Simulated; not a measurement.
# Au2I2S2, LDA: a self-consistent calculation at fixed positions

Program: an electronic-structure code (development build), plane waves with its own PAW datasets. The cell is a known structure type with other elements put in, at an estimated volume. It was generated, and needn't be a real material.

## Input

Lengths are in Å, energies in eV and positions fractional. Keys for the starting density, mixing and convergence are left out.

```yaml
crystal:
  lattice:
    - [6.317574, 0.0, 0.0]
    - [0.0, 4.330022, 0.0]
    - [-0.205245, 0.0, 8.840192]
  atoms:
    - { symbol: Au, position: [0.049, 0.25, 0.202] }
    - { symbol: Au, position: [0.951, 0.75, 0.798] }
    - { symbol: I, position: [0.737, 0.25, 0.027] }
    - { symbol: I, position: [0.263, 0.75, 0.973] }
    - { symbol: S, position: [0.351, 0.25, 0.364] }
    - { symbol: S, position: [0.649, 0.75, 0.636] }
kpoints:
  mp_grid: { grid: [3, 4, 2], shift: [0.0, 0.5, 0.5] }
magnetization:
  spin_polarized: false
scf:
  occupations: { method: fermi_dirac, width: 0.0107 }
  lower_state_search: "off"
hamiltonian:
  pseudopotentials: { kind: paw }
  xc: lda
basis:
  ecutwfc: 420
```

## Result

- Free energy: -42175.2740 eV per cell, -7029.2123 eV per atom (its zero depends on the PAW datasets)
- Energy extrapolated to zero smearing: -42175.2701 eV per cell
- Valence electrons: 84
- k-points at the start of the run: 6
- Spin: not polarised

Electrons near each atom are the smooth valence density's integral over a sphere (radii in Å: Au 1.40, I 1.40, S 1.32). The spheres may overlap, only waves up to 11 Å⁻¹ are summed, and the values aren't ionic charges.

| Atom | Electrons |
|---|---|
| Au 1 | 17.83 |
| Au 2 | 17.83 |
| I 3 | 15.05 |
| I 4 | 15.05 |
| S 5 | 4.93 |
| S 6 | 4.93 |

Long-wave Fourier components of the smooth valence density, as its integral over the cell times exp(-iG·r), in electrons:

| h k l | d, Å | Re | Im |
|---|---|---|---|
| 0 0 1 | 8.840 | 34.5 | 0.00 |
| 1 0 0 | 6.316 | 23.8 | 0.00 |
| 1 0 -1 | 5.196 | 20.3 | 0.00 |
| 1 0 1 | 5.083 | 0.31 | 0.00 |
| 0 0 2 | 4.420 | -1.27 | 0.00 |
| 0 1 1 | 3.889 | -36.2 | 0.00 |
| 0 1 -1 | 3.889 | 36.2 | 0.00 |
| 1 0 -2 | 3.662 | -30.8 | 0.00 |
| 1 0 2 | 3.583 | -13.9 | 0.00 |
| 1 1 0 | 3.571 | 9.57 | 0.00 |
| 1 -1 0 | 3.571 | -9.57 | 0.00 |
| 1 1 -1 | 3.326 | 42.3 | 0.00 |
| 1 -1 -1 | 3.326 | -42.3 | 0.00 |
| 1 1 1 | 3.296 | 2.02 | 0.00 |

This state isn't known to be the ground state.
